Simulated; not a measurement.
# SmTe, PBE +U: a self-consistent calculation at fixed positions

Program: an electronic-structure code (development build), plane waves with its own PAW datasets. The cell is a known structure type with other elements put in, at an estimated volume. It was generated, and needn't be a real material.

## Input

Lengths are in Å, energies in eV and positions fractional. Keys for the starting density, mixing and convergence are left out.

```yaml
crystal:
  lattice:
    - [0.0, 3.3153069, 3.3153069]
    - [3.3153069, 0.0, 3.3153069]
    - [3.3153069, 3.3153069, 0.0]
  atoms:
    - { symbol: Sm, position: [0.0, 0.0, 0.0], spin: 6.0 }
    - { symbol: Te, position: [0.5, 0.5, 0.5] }
kpoints:
  mp_grid: { grid: [5, 5, 5], shift: [0.0, 0.0, 0.0] }
magnetization:
  spin_polarized: true
scf:
  occupations: { method: gaussian, width: 0.0583 }
hamiltonian:
  pseudopotentials: { kind: paw }
  xc: pbe
  hubbard:
    projectors: all-electron-ortho-atomic
    sites: [{ species: Sm, l: f, u_eff: 5.63 }]
basis:
  ecutwfc: 420
```

## Result

- Free energy: -15227.4184 eV per cell, -7613.7092 eV per atom (its zero depends on the PAW datasets)
- Energy extrapolated to zero smearing: -15227.4184 eV per cell
- Valence electrons: 32
- k-points at the start of the run: 63 (the crystal's symmetry wasn't imposed)
- Spin: collinear
- Total spin moment of the cell: about 6.0 μB

Electrons near each atom are the smooth valence density's integral over a sphere (radii in Å: Sm 1.40, Te 1.40). The spheres may overlap, only waves up to 11 Å⁻¹ are summed, and the values aren't ionic charges. The spin moments are the program's own, from other spheres that don't overlap.

| Atom | Electrons | Spin moment, μB |
|---|---|---|
| Sm 1 | 13.78 | 5.92 |
| Te 2 | 14.23 | -0.05 |

Eigenvalues of the Hubbard occupation matrices (spin up; spin down):

- Sm 1 4f: 0.00 0.99 0.99 0.99 0.99 0.99 0.99; 0.00 0.00 0.00 0.00 0.00 0.00 0.00

Long-wave Fourier components of the smooth valence density, as its integral over the cell times exp(-iG·r), in electrons:

| h k l | d, Å | Re | Im |
|---|---|---|---|
| 0 0 1 | 3.828 | -0.67 | 0.00 |
| 0 1 0 | 3.828 | -0.67 | 0.00 |
| 1 0 0 | 3.828 | -0.67 | 0.00 |
| 1 1 1 | 3.828 | -0.67 | 0.00 |
| 0 1 1 | 3.315 | 19.9 | 0.00 |
| 1 0 1 | 3.315 | 19.9 | 0.00 |
| 1 1 0 | 3.315 | 19.9 | 0.00 |
| 0 1 -1 | 2.344 | 14.0 | 0.00 |
| 1 0 -1 | 2.344 | 14.0 | 0.00 |
| 1 1 2 | 2.344 | 14.0 | 0.00 |
| 1 2 1 | 2.344 | 14.0 | 0.00 |
| 1 -1 0 | 2.344 | 14.0 | 0.00 |
| 2 1 1 | 2.344 | 14.0 | 0.00 |
| 0 1 2 | 1.999 | -0.59 | 0.00 |

This state isn't known to be the ground state. An open f shell has many self-consistent states, and a run often ends in a higher one.
